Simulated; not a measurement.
# O, PBE: a self-consistent calculation at fixed positions

Program: an electronic-structure code (development build), plane waves with its own PAW datasets. The system is an isolated atom, molecule or cluster in a periodic box.

## Input

Lengths are in Å, energies in eV and positions fractional. Keys for the starting density, mixing and convergence are left out.

```yaml
crystal:
  lattice:
    - [9.114513, 0.0, 0.0]
    - [0.0, 9.43175, 0.0]
    - [0.0, 0.0, 8.85562]
  atoms:
    - { symbol: O, position: [0.73681, 0.079868, 0.967227] }
kpoints:
  mp_grid: { grid: [1, 1, 1], shift: [0.0, 0.0, 0.0] }
magnetization:
  spin_polarized: false
scf:
  occupations: { method: fermi_dirac }
  lower_state_search: "off"
hamiltonian:
  pseudopotentials: { kind: paw }
  xc: pbe
basis:
  ecutwfc: 420
```

## Result

- Free energy: -560.3393 eV per cell, -560.3393 eV per atom (its zero depends on the PAW datasets)
- Energy extrapolated to zero smearing: -560.1484 eV per cell
- Valence electrons: 6
- k-points at the start of the run: 1
- Spin: not polarised

Electrons near each atom are the smooth valence density's integral over a sphere (radii in Å: O 0.95). The spheres may overlap, only waves up to 11 Å⁻¹ are summed, and the values aren't ionic charges.

| Atom | Electrons |
|---|---|
| O 1 | 5.00 |

Long-wave Fourier components of the smooth valence density, as its integral over the cell times exp(-iG·r), in electrons:

| h k l | d, Å | Re | Im |
|---|---|---|---|
| 0 1 0 | 9.432 | 5.06 | -2.77 |
| 1 0 0 | 9.114 | -0.48 | 5.73 |
| 0 0 1 | 8.856 | 5.61 | 1.17 |
| 1 1 0 | 6.554 | 2.25 | 5.05 |
| 1 -1 0 | 6.554 | -3.05 | 4.61 |
| 0 1 1 | 6.456 | 5.27 | -1.61 |
| 0 1 -1 | 6.456 | 4.19 | -3.59 |
| 1 0 1 | 6.351 | -1.57 | 5.27 |
| 1 0 -1 | 6.351 | 0.68 | 5.46 |
| 1 1 1 | 5.268 | 1.12 | 5.17 |
| 1 1 -1 | 5.268 | 3.10 | 4.29 |
| 1 -1 1 | 5.268 | -3.76 | 3.72 |
| 1 -1 -1 | 5.268 | -1.96 | 4.92 |
| 0 2 0 | 4.716 | 2.76 | -4.33 |

This state isn't known to be the ground state.
